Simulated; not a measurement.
# Na4Gd3S8, PBE: a self-consistent calculation at fixed positions

Program: an electronic-structure code (development build), plane waves with its own PAW datasets. The cell is a crystal's, with a point defect. It was generated, and needn't be a real material.

## Input

Lengths are in Å, energies in eV and positions fractional. Keys for the starting density, mixing and convergence are left out.

```yaml
crystal:
  lattice:
    - [3.978468, 6.906265, -0.002053]
    - [-4.008837, 6.923798, 0.017774]
    - [-0.026489, 4.617509, 6.571064]
  atoms:
    - { symbol: Na, position: [0.008065, 0.996595, 0.990557] }
    - { symbol: Na, position: [0.969191, 0.542441, 0.035714] }
    - { symbol: Na, position: [0.479138, 0.968011, 0.021237] }
    - { symbol: Na, position: [0.480467, 0.534182, 0.998651] }
    - { symbol: Gd, position: [0.962323, 0.50903, 0.496709] }
    - { symbol: Gd, position: [0.522995, 0.999615, 0.503917] }
    - { symbol: Gd, position: [0.493772, 0.549166, 0.507116] }
    - { symbol: S, position: [0.287582, 0.236971, 0.704521] }
    - { symbol: S, position: [0.274477, 0.779559, 0.71971] }
    - { symbol: S, position: [0.685887, 0.264953, 0.773517] }
    - { symbol: S, position: [0.765795, 0.772817, 0.659505] }
    - { symbol: S, position: [0.241139, 0.280948, 0.274224] }
    - { symbol: S, position: [0.252365, 0.722268, 0.279555] }
    - { symbol: S, position: [0.78693, 0.241183, 0.239064] }
    - { symbol: S, position: [0.729756, 0.755271, 0.274124] }
kpoints:
  mp_grid: { grid: [3, 3, 3], shift: [0.5, 0.0, 0.5] }
magnetization:
  spin_polarized: false
scf:
  occupations: { method: fermi_dirac }
  lower_state_search: "off"
hamiltonian:
  pseudopotentials: { kind: paw }
  xc: pbe
basis:
  ecutwfc: 420
```

## Result

- Free energy: -41155.4325 eV per cell, -2743.6955 eV per atom (its zero depends on the PAW datasets)
- Energy extrapolated to zero smearing: -41154.3163 eV per cell
- Valence electrons: 138
- k-points at the start of the run: 14
- Spin: not polarised

Electrons near each atom are the smooth valence density's integral over a sphere (radii in Å: Na 1.40, Gd 1.40, S 1.32). The spheres may overlap, only waves up to 11 Å⁻¹ are summed, and the values aren't ionic charges.

| Atom | Electrons |
|---|---|
| Na 1 | 8.26 |
| Na 2 | 8.29 |
| Na 3 | 8.27 |
| Na 4 | 8.34 |
| Gd 5 | 15.95 |
| Gd 6 | 16.12 |
| Gd 7 | 15.95 |
| S 8 | 5.30 |
| S 9 | 5.35 |
| S 10 | 5.23 |
| S 11 | 5.51 |
| S 12 | 5.22 |
| S 13 | 5.26 |
| S 14 | 5.12 |
| S 15 | 5.53 |

Long-wave Fourier components of the smooth valence density, as its integral over the cell times exp(-iG·r), in electrons:

| h k l | d, Å | Re | Im |
|---|---|---|---|
| 0 0 1 | 6.566 | -21.0 | -2.60 |
| 1 1 1 | 6.529 | 19.7 | 5.68 |
| 0 1 0 | 6.526 | -14.3 | 11.2 |
| 1 0 0 | 6.521 | -18.7 | 3.91 |
| 0 1 1 | 5.682 | 15.2 | -0.18 |
| 1 1 0 | 5.653 | -14.7 | -5.67 |
| 1 0 1 | 5.645 | 15.9 | -10.2 |
| 1 1 2 | 4.016 | -14.4 | 1.29 |
| 1 0 -1 | 4.015 | 12.1 | 0.68 |
| 0 1 -1 | 4.004 | 11.1 | -6.26 |
| 1 2 1 | 4.000 | 9.72 | -14.9 |
| 1 -1 0 | 3.994 | -12.1 | 2.12 |
| 2 1 1 | 3.985 | 11.2 | 4.33 |
| 0 1 2 | 3.433 | -6.99 | 10.9 |

This state isn't known to be the ground state.
